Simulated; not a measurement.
# CdIr2Te4, a composed functional: a self-consistent calculation at fixed positions

Program: an electronic-structure code (development build), plane waves with its own PAW datasets. The cell is a known structure type with other elements put in, then strained and with its atoms displaced. It was generated, and needn't be a real material.

## Input

Lengths are in Å, energies in eV and positions fractional. Keys for the starting density, mixing and convergence are left out.

```yaml
crystal:
  lattice:
    - [-0.001949, 5.779983, -0.138384]
    - [5.864223, -0.001949, -0.021948]
    - [2.952408, 3.023131, -5.732404]
  atoms:
    - { symbol: Cd, position: [0.996488, 0.004652, 0.994772] }
    - { symbol: Ir, position: [0.747116, 0.236546, 0.504666] }
    - { symbol: Ir, position: [0.497003, 0.500991, 0.996402] }
    - { symbol: Te, position: [0.394846, 0.406319, 0.719734] }
    - { symbol: Te, position: [0.592329, 0.122582, 0.277072] }
    - { symbol: Te, position: [0.867285, 0.860968, 0.735167] }
    - { symbol: Te, position: [0.138398, 0.599259, 0.268043] }
kpoints:
  mp_grid: { grid: [2, 2, 2], shift: [0, 0, 0] }
magnetization:
  spin_polarized: false
scf:
  occupations: { method: fermi_dirac }
hamiltonian:
  pseudopotentials: { kind: paw }
  xc: { exchange: pbe, correlation: pbe, exx: { coeff: 0.052 } }
basis:
  ecutwfc: 420
```

## Result

The hybrid ran on the mesh above. Its free energy and density were then corrected to a 4×4×3 mesh, by adding the change that a PBE run showed between the two meshes.

- Free energy: -60046.2627 eV per cell, -8578.0375 eV per atom (its zero depends on the PAW datasets)
- Valence electrons: 118
- k-points at the start of the run: 8
- Spin: not polarised

Electrons near each atom are the smooth valence density's integral over a sphere (radii in Å: Cd 1.40, Ir 1.40, Te 1.40). The spheres may overlap, only waves up to 11 Å⁻¹ are summed, and the values aren't ionic charges.

| Atom | Electrons |
|---|---|
| Cd 1 | 18.96 |
| Ir 2 | 16.32 |
| Ir 3 | 16.31 |
| Te 4 | 14.31 |
| Te 5 | 14.29 |
| Te 6 | 14.39 |
| Te 7 | 14.34 |

Long-wave Fourier components of the smooth valence density, as its integral over the cell times exp(-iG·r), in electrons:

| h k l | d, Å | Re | Im |
|---|---|---|---|
| 0 0 1 | 5.647 | 9.99 | 1.31 |
| 1 0 1 | 5.244 | 0.37 | -12.2 |
| 0 1 1 | 5.221 | -1.01 | 14.0 |
| 0 1 0 | 5.189 | 0.60 | -13.1 |
| 1 0 0 | 5.045 | -1.12 | 12.9 |
| 1 -1 0 | 4.117 | 16.4 | 3.00 |
| 1 1 1 | 4.113 | 16.2 | -1.05 |
| 1 1 2 | 3.388 | 37.8 | -38.5 |
| 1 -1 1 | 3.373 | 36.6 | 40.7 |
| 1 -1 -1 | 3.282 | 35.5 | -39.4 |
| 1 1 0 | 3.264 | 34.5 | 40.3 |
| 1 0 2 | 3.225 | 5.15 | 12.2 |
| 0 1 2 | 3.179 | 6.59 | -9.39 |
| 0 1 -1 | 3.157 | 6.08 | 11.4 |

This state isn't known to be the ground state.
